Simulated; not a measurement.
# Te2Cd4Cl10, PBE: a self-consistent calculation at fixed positions

Program: an electronic-structure code (development build), plane waves with its own PAW datasets. The cell is a known structure type with other elements put in, then strained and with its atoms displaced. It was generated, and needn't be a real material.

## Input

Lengths are in Å, energies in eV and positions fractional. Keys for the starting density, mixing and convergence are left out.

```yaml
crystal:
  lattice:
    - [6.86993, -0.129077, -0.397511]
    - [0.763983, 6.878445, 0.14671]
    - [2.637815, 2.953198, 7.452199]
  atoms:
    - { symbol: Te, position: [0.24139, 0.255805, 0.754354] }
    - { symbol: Te, position: [0.783439, 0.756569, 0.24961] }
    - { symbol: Cd, position: [0.719134, 0.551645, 0.721918] }
    - { symbol: Cd, position: [0.298955, 0.468153, 0.262598] }
    - { symbol: Cd, position: [0.246946, 0.821788, 0.538749] }
    - { symbol: Cd, position: [0.743002, 0.1644, 0.484722] }
    - { symbol: Cl, position: [0.114007, 0.084825, 0.247124] }
    - { symbol: Cl, position: [0.837611, 0.936853, 0.737119] }
    - { symbol: Cl, position: [0.67827, 0.326696, 0.08032] }
    - { symbol: Cl, position: [0.332896, 0.71995, 0.90311] }
    - { symbol: Cl, position: [0.534128, 0.340222, 0.701807] }
    - { symbol: Cl, position: [0.491311, 0.709665, 0.274505] }
    - { symbol: Cl, position: [0.326429, 0.17264, 0.551159] }
    - { symbol: Cl, position: [0.674459, 0.837414, 0.444864] }
    - { symbol: Cl, position: [0.087452, 0.520266, 0.616857] }
    - { symbol: Cl, position: [0.888956, 0.505354, 0.362599] }
kpoints:
  mp_grid: { grid: [3, 3, 3], shift: [0.5, 0.5, 0.0] }
magnetization:
  spin_polarized: false
scf:
  occupations: { method: gaussian, width: 0.0166 }
  lower_state_search: "off"
hamiltonian:
  pseudopotentials: { kind: paw }
  xc: pbe
basis:
  ecutwfc: 420
```

## Result

- Free energy: -57750.7772 eV per cell, -3609.4236 eV per atom (its zero depends on the PAW datasets)
- Energy extrapolated to zero smearing: -57750.7765 eV per cell
- Valence electrons: 182
- k-points at the start of the run: 14
- Spin: not polarised

Electrons near each atom are the smooth valence density's integral over a sphere (radii in Å: Te 1.40, Cd 1.40, Cl 1.28). The spheres may overlap, only waves up to 11 Å⁻¹ are summed, and the values aren't ionic charges.

| Atom | Electrons |
|---|---|
| Te 1 | 15.30 |
| Te 2 | 16.07 |
| Cd 3 | 19.06 |
| Cd 4 | 18.86 |
| Cd 5 | 18.92 |
| Cd 6 | 19.00 |
| Cl 7 | 6.17 |
| Cl 8 | 6.28 |
| Cl 9 | 6.17 |
| Cl 10 | 6.16 |
| Cl 11 | 6.90 |
| Cl 12 | 6.79 |
| Cl 13 | 6.79 |
| Cl 14 | 6.96 |
| Cl 15 | 6.74 |
| Cl 16 | 7.20 |

Long-wave Fourier components of the smooth valence density, as its integral over the cell times exp(-iG·r), in electrons:

| h k l | d, Å | Re | Im |
|---|---|---|---|
| 0 0 1 | 7.506 | -53.3 | 2.05 |
| 1 0 0 | 6.655 | -11.3 | 3.16 |
| 0 1 0 | 6.341 | -21.2 | 4.20 |
| 0 1 1 | 6.186 | 2.52 | -0.75 |
| 1 0 1 | 5.703 | -0.39 | -4.35 |
| 1 1 1 | 5.015 | 10.8 | -4.11 |
| 1 -1 0 | 4.622 | 13.4 | -0.16 |
| 1 1 0 | 4.561 | 4.24 | 2.49 |
| 1 0 -1 | 4.477 | -2.92 | -1.44 |
| 1 -1 -1 | 4.165 | -7.05 | 4.07 |
| 0 1 -1 | 4.113 | -22.6 | -1.77 |
| 0 1 2 | 3.988 | 35.8 | -1.02 |
| 1 1 2 | 3.865 | 36.3 | -4.27 |
| 0 0 2 | 3.753 | -29.0 | -8.05 |

This state isn't known to be the ground state.
